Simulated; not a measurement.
# Pd4Te8, LDA: a self-consistent calculation at fixed positions

Program: an electronic-structure code (development build), plane waves with its own PAW datasets. The cell is a known structure type with other elements put in, then strained and with its atoms displaced. It was generated, and needn't be a real material.

## Input

Lengths are in Å, energies in eV and positions fractional. Keys for the starting density, mixing and convergence are left out.

```yaml
crystal:
  lattice:
    - [6.040717, -0.041802, -0.013815]
    - [-0.023264, 3.394665, 0.040151]
    - [-0.030941, 0.161592, 13.692433]
  atoms:
    - { symbol: Pd, position: [0.543172, 0.985262, 0.004725] }
    - { symbol: Pd, position: [0.452325, 0.464455, 0.473083] }
    - { symbol: Pd, position: [0.890318, 0.49024, 0.003724] }
    - { symbol: Pd, position: [0.091853, 0.042456, 0.504779] }
    - { symbol: Te, position: [0.256478, 0.410625, 0.093726] }
    - { symbol: Te, position: [0.706386, 0.00624, 0.602315] }
    - { symbol: Te, position: [0.349353, 0.947139, 0.334401] }
    - { symbol: Te, position: [0.637991, 0.484417, 0.850055] }
    - { symbol: Te, position: [0.82682, 0.578331, 0.407434] }
    - { symbol: Te, position: [0.124817, 0.96958, 0.90345] }
    - { symbol: Te, position: [0.801676, 0.000518, 0.147771] }
    - { symbol: Te, position: [0.222348, 0.49489, 0.642954] }
kpoints:
  mp_grid: { grid: [3, 5, 2], shift: [0.0, 0.5, 0.5] }
magnetization:
  spin_polarized: false
scf:
  occupations: { method: fermi_dirac }
  lower_state_search: "off"
hamiltonian:
  pseudopotentials: { kind: paw }
  xc: lda
basis:
  ecutwfc: 420
```

## Result

- Free energy: -81996.4360 eV per cell, -6833.0363 eV per atom (its zero depends on the PAW datasets)
- Energy extrapolated to zero smearing: -81996.3331 eV per cell
- Valence electrons: 200
- k-points at the start of the run: 15
- Spin: not polarised

Electrons near each atom are the smooth valence density's integral over a sphere (radii in Å: Pd 1.40, Te 1.40). The spheres may overlap, only waves up to 11 Å⁻¹ are summed, and the values aren't ionic charges.

| Atom | Electrons |
|---|---|
| Pd 1 | 17.59 |
| Pd 2 | 17.64 |
| Pd 3 | 17.81 |
| Pd 4 | 17.58 |
| Te 5 | 14.16 |
| Te 6 | 14.03 |
| Te 7 | 14.11 |
| Te 8 | 14.09 |
| Te 9 | 14.19 |
| Te 10 | 14.13 |
| Te 11 | 14.19 |
| Te 12 | 14.12 |

Long-wave Fourier components of the smooth valence density, as its integral over the cell times exp(-iG·r), in electrons:

| h k l | d, Å | Re | Im |
|---|---|---|---|
| 0 0 1 | 13.690 | 1.40 | -3.48 |
| 0 0 2 | 6.845 | 66.1 | 0.77 |
| 1 0 0 | 6.040 | -3.31 | 1.79 |
| 1 0 -1 | 5.535 | 4.16 | 14.2 |
| 1 0 1 | 5.518 | 3.03 | 16.9 |
| 0 0 3 | 4.563 | 3.02 | -4.30 |
| 1 0 -2 | 4.539 | 5.82 | 10.2 |
| 1 0 2 | 4.519 | 3.68 | -5.26 |
| 1 0 -3 | 3.648 | -7.31 | -9.39 |
| 1 0 3 | 3.634 | -4.08 | 1.24 |
| 0 0 4 | 3.422 | -14.8 | 0.34 |
| 0 1 0 | 3.394 | 1.95 | -2.84 |
| 0 1 1 | 3.312 | 4.29 | -11.1 |
| 0 1 -1 | 3.276 | -0.35 | 6.56 |

This state isn't known to be the ground state.
